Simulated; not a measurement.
# Ho2As2, PBE +U: a self-consistent calculation at fixed positions

Program: an electronic-structure code (development build), plane waves with its own PAW datasets. The cell is a known structure type with other elements put in, at an estimated volume. It was generated, and needn't be a real material.

## Input

Lengths are in Å, energies in eV and positions fractional. Keys for the starting density, mixing and convergence are left out.

```yaml
crystal:
  lattice:
    - [5.77010747, 2.88505373, 2.88505373]
    - [2.88505373, 5.77010747, 2.88505373]
    - [2.88505373, 2.88505373, 5.77010747]
  atoms:
    - { symbol: Ho, position: [0.0, 0.0, 0.0], spin: 4.0 }
    - { symbol: Ho, position: [0.5, 0.5, 0.5], spin: 4.0 }
    - { symbol: As, position: [0.25, 0.25, 0.25] }
    - { symbol: As, position: [0.75, 0.75, 0.75] }
kpoints:
  mp_grid: { grid: [5, 5, 5], shift: [0.0, 0.0, 0.0] }
magnetization:
  spin_polarized: true
scf:
  occupations: { method: fermi_dirac }
hamiltonian:
  pseudopotentials: { kind: paw }
  xc: pbe
  hubbard:
    projectors: all-electron-ortho-atomic
    sites: [{ species: Ho, l: f, u_eff: 4.73 }]
basis:
  ecutwfc: 420
```

## Result

- Free energy: -32355.6325 eV per cell, -8088.9081 eV per atom (its zero depends on the PAW datasets)
- Energy extrapolated to zero smearing: -32355.6245 eV per cell
- Valence electrons: 72
- k-points at the start of the run: 63 (the crystal's symmetry wasn't imposed)
- Spin: collinear
- Total spin moment of the cell: about 8.0 μB

Electrons near each atom are the smooth valence density's integral over a sphere (radii in Å: Ho 1.40, As 1.40). The spheres may overlap, only waves up to 11 Å⁻¹ are summed, and the values aren't ionic charges. The spin moments are the program's own, from other spheres that don't overlap.

| Atom | Electrons | Spin moment, μB |
|---|---|---|
| Ho 1 | 18.74 | 3.99 |
| Ho 2 | 18.74 | 3.99 |
| As 3 | 14.26 | -0.04 |
| As 4 | 14.26 | -0.04 |

Long-wave Fourier components of the smooth valence density, as its integral over the cell times exp(-iG·r), in electrons:

| h k l | d, Å | Re | Im |
|---|---|---|---|
| 1 0 1 | 3.331 | 6.97 | 0.00 |
| 0 1 1 | 3.331 | 6.97 | 0.00 |
| 1 1 0 | 3.331 | 6.97 | 0.00 |
| 2 2 2 | 3.331 | 6.98 | 0.00 |
| 1 1 2 | 2.885 | 45.7 | 0.00 |
| 2 1 1 | 2.885 | 45.7 | 0.00 |
| 1 2 1 | 2.885 | 45.7 | 0.00 |
| 1 0 -1 | 2.040 | 33.4 | 0.00 |
| 0 1 -1 | 2.040 | 33.4 | 0.00 |
| 1 -1 0 | 2.040 | 33.4 | 0.00 |
| 3 2 3 | 2.040 | 33.4 | 0.00 |
| 2 3 3 | 2.040 | 33.4 | 0.00 |
| 3 3 2 | 2.040 | 33.4 | 0.00 |
| 0 0 2 | 1.740 | 3.23 | 0.00 |

This state isn't known to be the ground state. An open f shell has many self-consistent states, and a run often ends in a higher one.
